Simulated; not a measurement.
# ScNi3B, HSE06: a self-consistent calculation at fixed positions

Program: an electronic-structure code (development build), plane waves with its own PAW datasets. The cell is a known structure type with other elements put in, then strained and with its atoms displaced. It was generated, and needn't be a real material.

## Input

Lengths are in Å, energies in eV and positions fractional. Keys for the starting density, mixing and convergence are left out.

```yaml
crystal:
  lattice:
    - [3.798154, -0.003517, 0.012192]
    - [-0.003517, 3.811599, 0.006986]
    - [0.012192, 0.006986, 3.82365]
  atoms:
    - { symbol: Sc, position: [0.98669, 0.01148, 0.98712] }
    - { symbol: Ni, position: [0.982488, 0.52997, 0.507101] }
    - { symbol: Ni, position: [0.503434, 0.008916, 0.49973] }
    - { symbol: Ni, position: [0.519505, 0.534374, 0.987835] }
    - { symbol: B, position: [0.528795, 0.51832, 0.514626] }
kpoints:
  mp_grid: { grid: [3, 3, 3], shift: [0, 0, 0] }
magnetization:
  spin_polarized: false
scf:
  occupations: { method: fermi_dirac }
hamiltonian:
  pseudopotentials: { kind: paw }
  xc: hse06
basis:
  ecutwfc: 420
```

## Result

The hybrid ran on the mesh above. Its free energy and density were then corrected to a 5×5×5 mesh, by adding the change that a PBE run showed between the two meshes.

- Free energy: -19806.4995 eV per cell, -3961.2999 eV per atom (its zero depends on the PAW datasets)
- Valence electrons: 68
- k-points at the start of the run: 14
- Spin: not polarised

Electrons near each atom are the smooth valence density's integral over a sphere (radii in Å: Sc 1.40, Ni 1.38, B 1.15). The spheres may overlap, only waves up to 11 Å⁻¹ are summed, and the values aren't ionic charges.

| Atom | Electrons |
|---|---|
| Sc 1 | 9.70 |
| Ni 2 | 18.44 |
| Ni 3 | 18.37 |
| Ni 4 | 18.38 |
| B 5 | 3.87 |

Long-wave Fourier components of the smooth valence density, as its integral over the cell times exp(-iG·r), in electrons:

| h k l | d, Å | Re | Im |
|---|---|---|---|
| 0 0 1 | 3.824 | -9.51 | 2.61 |
| 0 1 0 | 3.812 | -8.86 | 4.90 |
| 1 0 0 | 3.798 | -9.42 | 4.83 |
| 0 1 1 | 2.704 | -6.40 | -0.69 |
| 1 0 1 | 2.703 | -6.24 | 0.07 |
| 0 1 -1 | 2.695 | -5.78 | 1.76 |
| 1 -1 0 | 2.693 | -5.70 | -2.28 |
| 1 1 0 | 2.688 | -6.88 | -2.59 |
| 1 0 -1 | 2.686 | -5.75 | 0.17 |
| 1 1 1 | 2.206 | 37.4 | -4.44 |
| 1 -1 1 | 2.204 | 37.2 | 6.39 |
| 1 -1 -1 | 2.200 | 37.1 | 4.69 |
| 1 1 -1 | 2.192 | 36.7 | -5.97 |
| 0 0 2 | 1.912 | 34.2 | 1.20 |

This state isn't known to be the ground state.
